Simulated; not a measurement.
# PtIn7, r2SCAN: a self-consistent calculation at fixed positions

Program: an electronic-structure code (development build), plane waves with its own PAW datasets. The system is an isolated atom, molecule or cluster in a periodic box.

## Input

Lengths are in Å, energies in eV and positions fractional. Keys for the starting density, mixing and convergence are left out.

```yaml
crystal:
  lattice:
    - [15.296389, 0.0, 0.0]
    - [0.0, 15.296389, 0.0]
    - [0.0, 0.0, 15.296389]
  atoms:
    - { symbol: Pt, position: [0.5, 0.5, 0.5] }
    - { symbol: In, position: [0.363405928, 0.544622687, 0.406810095] }
    - { symbol: In, position: [0.5, 0.407062346, 0.63777546] }
    - { symbol: In, position: [0.363405928, 0.544622687, 0.593189905] }
    - { symbol: In, position: [0.5, 0.664871012, 0.5] }
    - { symbol: In, position: [0.5, 0.407062346, 0.36222454] }
    - { symbol: In, position: [0.636594072, 0.544622687, 0.406810095] }
    - { symbol: In, position: [0.636594072, 0.544622687, 0.593189905] }
kpoints:
  mp_grid: { grid: [1, 1, 1], shift: [0.0, 0.0, 0.0] }
magnetization:
  spin_polarized: false
scf:
  occupations: { method: fermi_dirac }
  lower_state_search: "off"
hamiltonian:
  pseudopotentials: { kind: paw }
  xc: r2scan
basis:
  ecutwfc: 500
```

## Result

- Free energy: -51812.7747 eV per cell, -6476.5968 eV per atom (its zero depends on the PAW datasets)
- Energy extrapolated to zero smearing: -51812.6471 eV per cell
- Valence electrons: 109
- k-points at the start of the run: 1
- Spin: not polarised

Electrons near each atom are the smooth valence density's integral over a sphere (radii in Å: Pt 1.40, In 1.40). The spheres may overlap, only waves up to 11 Å⁻¹ are summed, and the values aren't ionic charges.

| Atom | Electrons |
|---|---|
| Pt 1 | 17.51 |
| In 2 | 11.44 |
| In 3 | 11.42 |
| In 4 | 11.44 |
| In 5 | 11.47 |
| In 6 | 11.42 |
| In 7 | 11.44 |
| In 8 | 11.44 |

Long-wave Fourier components of the smooth valence density, as its integral over the cell times exp(-iG·r), in electrons:

| h k l | d, Å | Re | Im |
|---|---|---|---|
| 0 0 1 | 15.296 | -88.8 | 0.00 |
| 0 1 0 | 15.296 | -93.8 | 11.0 |
| 1 0 0 | 15.296 | -88.6 | 0.00 |
| 0 1 1 | 10.816 | 76.3 | -13.3 |
| 0 1 -1 | 10.816 | 76.3 | -13.3 |
| 1 0 1 | 10.816 | 72.4 | 0.00 |
| 1 0 -1 | 10.816 | 72.4 | 0.00 |
| 1 1 0 | 10.816 | 75.1 | -5.92 |
| 1 -1 0 | 10.816 | 75.1 | 5.92 |
| 1 1 1 | 8.831 | -61.2 | 9.01 |
| 1 1 -1 | 8.831 | -61.2 | 9.01 |
| 1 -1 1 | 8.831 | -61.2 | -9.01 |
| 1 -1 -1 | 8.831 | -61.2 | -9.01 |
| 0 0 2 | 7.648 | 42.9 | 0.00 |

This state isn't known to be the ground state.
